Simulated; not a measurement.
# PrS, r2SCAN: a self-consistent calculation at fixed positions

Program: an electronic-structure code (development build), plane waves with its own PAW datasets. The cell is a known structure type with other elements put in, then strained and with its atoms displaced. It was generated, and needn't be a real material.

## Input

Lengths are in Å, energies in eV and positions fractional. Keys for the starting density, mixing and convergence are left out.

```yaml
crystal:
  lattice:
    - [-0.024612, 2.887114, 2.893033]
    - [2.96844, -0.060521, 2.928942]
    - [2.857842, 2.812425, 0.050077]
  atoms:
    - { symbol: Pr, position: [0.097683, 0.89571, 0.042955] }
    - { symbol: S, position: [0.583904, 0.54861, 0.436615] }
kpoints:
  mp_grid: { grid: [5, 5, 6], shift: [0.0, 0.5, 0.0] }
magnetization:
  spin_polarized: false
scf:
  occupations: { method: fermi_dirac }
  lower_state_search: standard
hamiltonian:
  pseudopotentials: { kind: paw }
  xc: r2scan
basis:
  ecutwfc: 500
```

## Result

- Free energy: -7857.0796 eV per cell, -3928.5398 eV per atom (its zero depends on the PAW datasets)
- Energy extrapolated to zero smearing: -7856.9383 eV per cell
- Valence electrons: 19
- k-points at the start of the run: 76
- Spin: not polarised

Electrons near each atom are the smooth valence density's integral over a sphere (radii in Å: Pr 1.40, S 1.32). The spheres may overlap, only waves up to 11 Å⁻¹ are summed, and the values aren't ionic charges.

| Atom | Electrons |
|---|---|
| Pr 1 | 10.55 |
| S 2 | 5.57 |

Long-wave Fourier components of the smooth valence density, as the integral over the cell of the density times exp(-iG·r), in electrons:

| h k l | d, Å | Re | Im |
|---|---|---|---|
| 0 1 0 | 3.424 | 2.15 | 5.09 |
| 1 0 0 | 3.368 | 2.55 | -2.15 |
| 1 1 1 | 3.330 | 3.41 | -0.11 |
| 0 0 1 | 3.255 | 3.22 | -2.90 |
| 0 1 1 | 2.922 | 7.56 | 2.27 |
| 1 1 0 | 2.885 | 6.92 | -1.63 |
| 1 0 1 | 2.878 | 5.79 | -4.37 |
| 1 -1 0 | 2.100 | 1.83 | -2.89 |
| 1 2 1 | 2.084 | 3.22 | 0.47 |
| 2 1 1 | 2.043 | 2.18 | -2.60 |
| 0 1 -1 | 2.031 | 2.17 | 1.45 |
| 1 0 -1 | 2.023 | 2.87 | -1.52 |
| 1 1 2 | 2.004 | 2.97 | -1.20 |
| 0 2 1 | 1.795 | 0.49 | 1.60 |

This state isn't known to be the ground state. Spin polarisation was switched off, and a magnetic state may lie much lower.
